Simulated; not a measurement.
# Tm2Cs2Se6Zn2, PBE: a self-consistent calculation at fixed positions

Program: an electronic-structure code (development build), plane waves with its own PAW datasets. The cell is strained, with displaced atoms. It was generated, and needn't be a real material.

## Input

Lengths are in Å, energies in eV and positions fractional. Keys for the starting density, mixing and convergence are left out.

```yaml
crystal:
  lattice:
    - [3.972353, 0.107554, -0.00331]
    - [1.778814, -7.824966, 0.054023]
    - [0.008725, 0.076123, -11.059237]
  atoms:
    - { symbol: Tm, position: [0.001378, 0.0155, 0.003459] }
    - { symbol: Tm, position: [0.002585, 0.985152, 0.501693] }
    - { symbol: Cs, position: [0.745456, 0.517526, 0.751405] }
    - { symbol: Cs, position: [0.249443, 0.488106, 0.235217] }
    - { symbol: Se, position: [0.403193, 0.244552, 0.940344] }
    - { symbol: Se, position: [0.601022, 0.773039, 0.444824] }
    - { symbol: Se, position: [0.636782, 0.767833, 0.047839] }
    - { symbol: Se, position: [0.40338, 0.225607, 0.53319] }
    - { symbol: Se, position: [0.056537, 0.89715, 0.757472] }
    - { symbol: Se, position: [0.974733, 0.116576, 0.260629] }
    - { symbol: Zn, position: [0.446139, 0.079462, 0.755121] }
    - { symbol: Zn, position: [0.569535, 0.919673, 0.255139] }
kpoints:
  mp_grid: { grid: [5, 3, 2], shift: [0.0, 0.5, 0.5] }
magnetization:
  spin_polarized: false
scf:
  occupations: { method: fermi_dirac }
  lower_state_search: "off"
hamiltonian:
  pseudopotentials: { kind: paw }
  xc: pbe
basis:
  ecutwfc: 420
```

## Result

- Free energy: -76631.5080 eV per cell, -6385.9590 eV per atom (its zero depends on the PAW datasets)
- Energy extrapolated to zero smearing: -76631.0882 eV per cell
- Valence electrons: 184
- k-points at the start of the run: 15
- Spin: not polarised

Electrons near each atom are the smooth valence density's integral over a sphere (radii in Å: Tm 1.40, Cs 1.40, Se 1.40, Zn 1.40). The spheres may overlap, only waves up to 11 Å⁻¹ are summed, and the values aren't ionic charges.

| Atom | Electrons |
|---|---|
| Tm 1 | 20.85 |
| Tm 2 | 20.95 |
| Cs 3 | 6.68 |
| Cs 4 | 6.69 |
| Se 5 | 15.11 |
| Se 6 | 15.17 |
| Se 7 | 15.05 |
| Se 8 | 15.00 |
| Se 9 | 15.15 |
| Se 10 | 15.11 |
| Zn 11 | 11.34 |
| Zn 12 | 11.32 |

Long-wave Fourier components of the smooth valence density, as its integral over the cell times exp(-iG·r), in electrons:

| h k l | d, Å | Re | Im |
|---|---|---|---|
| 0 0 1 | 11.058 | 0.00 | -1.18 |
| 0 1 0 | 7.870 | 77.3 | -0.85 |
| 0 1 -1 | 6.454 | -11.3 | -2.45 |
| 0 1 1 | 6.370 | 5.18 | -2.34 |
| 0 0 2 | 5.529 | 24.5 | 7.21 |
| 0 1 -2 | 4.554 | 11.9 | -3.20 |
| 0 1 2 | 4.495 | 18.0 | 2.78 |
| 0 2 0 | 3.935 | 9.96 | 0.93 |
| 1 0 0 | 3.897 | 3.24 | 0.66 |
| 1 1 0 | 3.800 | 3.14 | 0.29 |
| 0 2 -1 | 3.724 | 4.02 | -6.14 |
| 0 2 1 | 3.691 | -3.78 | -1.00 |
| 0 0 3 | 3.686 | -3.86 | -2.82 |
| 1 0 1 | 3.681 | 15.9 | 0.25 |

This state isn't known to be the ground state.
